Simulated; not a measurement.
# YO6Ba2Nb, a composed functional: a self-consistent calculation at fixed positions

Program: an electronic-structure code (development build), plane waves with its own PAW datasets. The cell is strained, with displaced atoms. It was generated, and needn't be a real material.

## Input

Lengths are in Å, energies in eV and positions fractional. Keys for the starting density, mixing and convergence are left out.

```yaml
crystal:
  lattice:
    - [-0.072558, 4.185701, 4.123534]
    - [4.006982, -0.029183, 4.080159]
    - [4.063854, 4.199197, -0.086054]
  atoms:
    - { symbol: "Y", position: [0.019777, 0.98294, 0.996606] }
    - { symbol: O, position: [0.722844, 0.282338, 0.252557] }
    - { symbol: O, position: [0.253656, 0.741212, 0.260505] }
    - { symbol: O, position: [0.270903, 0.718337, 0.750418] }
    - { symbol: O, position: [0.770618, 0.262674, 0.696731] }
    - { symbol: O, position: [0.27194, 0.274228, 0.720979] }
    - { symbol: O, position: [0.743355, 0.728242, 0.255629] }
    - { symbol: Ba, position: [0.252238, 0.233011, 0.259782] }
    - { symbol: Ba, position: [0.768863, 0.763329, 0.728811] }
    - { symbol: Nb, position: [0.482553, 0.525315, 0.495577] }
kpoints:
  mp_grid: { grid: [4, 4, 4], shift: [0.5, 0.5, 0.5] }
magnetization:
  spin_polarized: false
scf:
  occupations: { method: cold, width: 0.0286 }
  lower_state_search: "off"
hamiltonian:
  pseudopotentials: { kind: paw }
  xc: { exchange: { rpw86: 0.89, rpbe: 0.11 }, correlation: lyp }
basis:
  ecutwfc: 420
```

## Result

- Free energy: -23916.5539 eV per cell, -2391.6554 eV per atom (its zero depends on the PAW datasets)
- Energy extrapolated to zero smearing: -23916.5539 eV per cell
- Valence electrons: 80
- k-points at the start of the run: 32
- Spin: not polarised

Electrons near each atom are the smooth valence density's integral over a sphere (radii in Å: Y 1.40, O 0.95, Ba 1.40, Nb 1.40). The spheres may overlap, only waves up to 11 Å⁻¹ are summed, and the values aren't ionic charges.

| Atom | Electrons |
|---|---|
| Y 1 | 9.33 |
| O 2 | 5.77 |
| O 3 | 5.83 |
| O 4 | 5.89 |
| O 5 | 5.74 |
| O 6 | 5.80 |
| O 7 | 5.80 |
| Ba 8 | 7.40 |
| Ba 9 | 7.40 |
| Nb 10 | 12.48 |

Long-wave Fourier components of the smooth valence density, as the integral over the cell of the density times exp(-iG·r), in electrons:

| h k l | d, Å | Re | Im |
|---|---|---|---|
| 0 0 1 | 4.841 | -6.38 | -0.55 |
| 1 0 0 | 4.821 | -3.10 | -1.94 |
| 0 1 0 | 4.751 | -4.97 | 2.21 |
| 1 1 1 | 4.707 | -5.15 | 0.16 |
| 1 0 1 | 4.207 | 15.5 | 0.59 |
| 1 1 0 | 4.143 | 15.9 | -0.13 |
| 0 1 1 | 4.070 | 15.4 | 1.36 |
| 0 1 -1 | 2.967 | 9.71 | 1.15 |
| 1 0 -1 | 2.950 | 9.00 | -1.92 |
| 2 1 1 | 2.937 | 9.28 | 0.20 |
| 1 -1 0 | 2.931 | 9.33 | 0.05 |
| 1 1 2 | 2.919 | 9.56 | -0.45 |
| 1 2 1 | 2.859 | 9.12 | -0.46 |
| 1 0 2 | 2.537 | 2.38 | -0.81 |

This state isn't known to be the ground state.
